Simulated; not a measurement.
# Cs2YCl6Na, PBE: a self-consistent calculation at fixed positions

Program: an electronic-structure code (development build), plane waves with its own PAW datasets. The cell is strained, with displaced atoms. It was generated, and needn't be a real material.

## Input

Lengths are in Å, energies in eV and positions fractional. Keys for the starting density, mixing and convergence are left out.

```yaml
crystal:
  lattice:
    - [-0.07818, 5.540997, 5.505467]
    - [5.35234, 0.13317, 5.294116]
    - [5.411729, 5.389036, 0.073781]
  atoms:
    - { symbol: Cs, position: [0.209189, 0.279415, 0.249912] }
    - { symbol: Cs, position: [0.707769, 0.776659, 0.737026] }
    - { symbol: "Y", position: [0.016636, 0.984831, 0.02572] }
    - { symbol: Cl, position: [0.772524, 0.223682, 0.225309] }
    - { symbol: Cl, position: [0.222606, 0.800555, 0.228712] }
    - { symbol: Cl, position: [0.233318, 0.758759, 0.734485] }
    - { symbol: Cl, position: [0.74888, 0.219358, 0.753698] }
    - { symbol: Cl, position: [0.289569, 0.239197, 0.769758] }
    - { symbol: Cl, position: [0.743657, 0.739141, 0.267387] }
    - { symbol: Na, position: [0.526897, 0.45735, 0.496542] }
kpoints:
  mp_grid: { grid: [3, 3, 3], shift: [0.5, 0.0, 0.5] }
magnetization:
  spin_polarized: false
scf:
  occupations: { method: fermi_dirac }
  lower_state_search: "off"
hamiltonian:
  pseudopotentials: { kind: paw }
  xc: pbe
basis:
  ecutwfc: 420
```

## Result

- Free energy: -23173.4693 eV per cell, -2317.3469 eV per atom (its zero depends on the PAW datasets)
- Energy extrapolated to zero smearing: -23173.4693 eV per cell
- Valence electrons: 80
- k-points at the start of the run: 14
- Spin: not polarised

Electrons near each atom are the smooth valence density's integral over a sphere (radii in Å: Cs 1.40, Y 1.40, Cl 1.28, Na 1.40). The spheres may overlap, only waves up to 11 Å⁻¹ are summed, and the values aren't ionic charges.

| Atom | Electrons |
|---|---|
| Cs 1 | 6.68 |
| Cs 2 | 6.68 |
| Y 3 | 9.05 |
| Cl 4 | 6.31 |
| Cl 5 | 6.38 |
| Cl 6 | 6.21 |
| Cl 7 | 6.23 |
| Cl 8 | 6.25 |
| Cl 9 | 6.23 |
| Na 10 | 8.36 |

Long-wave Fourier components of the smooth valence density, as its integral over the cell times exp(-iG·r), in electrons:

| h k l | d, Å | Re | Im |
|---|---|---|---|
| 1 0 0 | 6.398 | 1.46 | 0.75 |
| 1 1 1 | 6.276 | -1.53 | -1.90 |
| 0 0 1 | 6.161 | 1.34 | -1.27 |
| 0 1 0 | 6.071 | 5.11 | -1.44 |
| 0 1 1 | 5.420 | 15.3 | 0.62 |
| 1 0 1 | 5.393 | 15.4 | -9.92 |
| 1 1 0 | 5.356 | 15.2 | 0.85 |
| 2 1 1 | 3.905 | 13.1 | 3.24 |
| 1 0 -1 | 3.859 | 13.2 | 2.57 |
| 1 -1 0 | 3.828 | 12.3 | -2.91 |
| 1 1 2 | 3.818 | 12.7 | -6.17 |
| 1 2 1 | 3.762 | 12.4 | 0.76 |
| 0 1 -1 | 3.704 | 13.0 | 0.31 |
| 2 0 1 | 3.310 | -3.30 | 0.60 |

This state isn't known to be the ground state.
